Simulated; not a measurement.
# V2, PBE0: a self-consistent calculation at fixed positions

Program: an electronic-structure code (development build), plane waves with its own PAW datasets. The cell is a known structure type with other elements put in, at an estimated volume. It was generated, and needn't be a real material.

## Input

Lengths are in Å, energies in eV and positions fractional. Keys for the starting density, mixing and convergence are left out.

```yaml
crystal:
  lattice:
    - [2.723101, 0.0, 0.0]
    - [-1.36155, 2.358278, 0.0]
    - [0.0, 0.0, 4.299822]
  atoms:
    - { symbol: V, position: [0.3333, 0.6667, 0.25], spin: 2.0 }
    - { symbol: V, position: [0.6666, 0.3333, 0.75], spin: 2.0 }
kpoints:
  mp_grid: { grid: [7, 7, 4], shift: [0, 0, 0] }
magnetization:
  spin_polarized: true
scf:
  occupations: { method: fermi_dirac, width: 0.0547 }
hamiltonian:
  pseudopotentials: { kind: paw }
  xc: pbe0
basis:
  ecutwfc: 420
```

## Result

- Free energy: -5821.7010 eV per cell, -2910.8505 eV per atom (its zero depends on the PAW datasets)
- Energy extrapolated to zero smearing: -5821.7007 eV per cell
- Valence electrons: 26
- k-points at the start of the run: 48
- Spin: collinear
- Total spin moment of the cell: about 0.4 μB

Electrons near each atom are the smooth valence density's integral over a sphere (radii in Å: V 1.40). The spheres may overlap, only waves up to 11 Å⁻¹ are summed, and the values aren't ionic charges. The spin moments are the program's own, from other spheres that don't overlap.

| Atom | Electrons | Spin moment, μB |
|---|---|---|
| V 1 | 12.46 | 2.06 |
| V 2 | 12.43 | -1.71 |

Long-wave Fourier components of the smooth valence density, as its integral over the cell times exp(-iG·r), in electrons:

| h k l | d, Å | Re | Im |
|---|---|---|---|
| 0 1 0 | 2.358 | -6.81 | 0.05 |
| 1 -1 0 | 2.358 | -6.81 | 0.05 |
| 1 0 0 | 2.358 | -6.81 | -0.05 |
| 0 0 2 | 2.150 | -12.2 | -0.01 |
| 0 1 1 | 2.068 | 10.2 | 0.01 |
| 0 1 -1 | 2.068 | -10.2 | -0.01 |
| 1 -1 1 | 2.068 | 10.2 | 0.02 |
| 1 -1 -1 | 2.068 | -10.2 | -0.01 |
| 1 0 1 | 2.068 | -10.2 | 0.01 |
| 1 0 -1 | 2.068 | 10.2 | -0.01 |
| 0 1 2 | 1.589 | 4.19 | -0.04 |
| 0 1 -2 | 1.589 | 4.19 | -0.01 |
| 1 -1 2 | 1.589 | 4.20 | -0.04 |
| 1 -1 -2 | 1.589 | 4.19 | -0.01 |

This state isn't known to be the ground state.
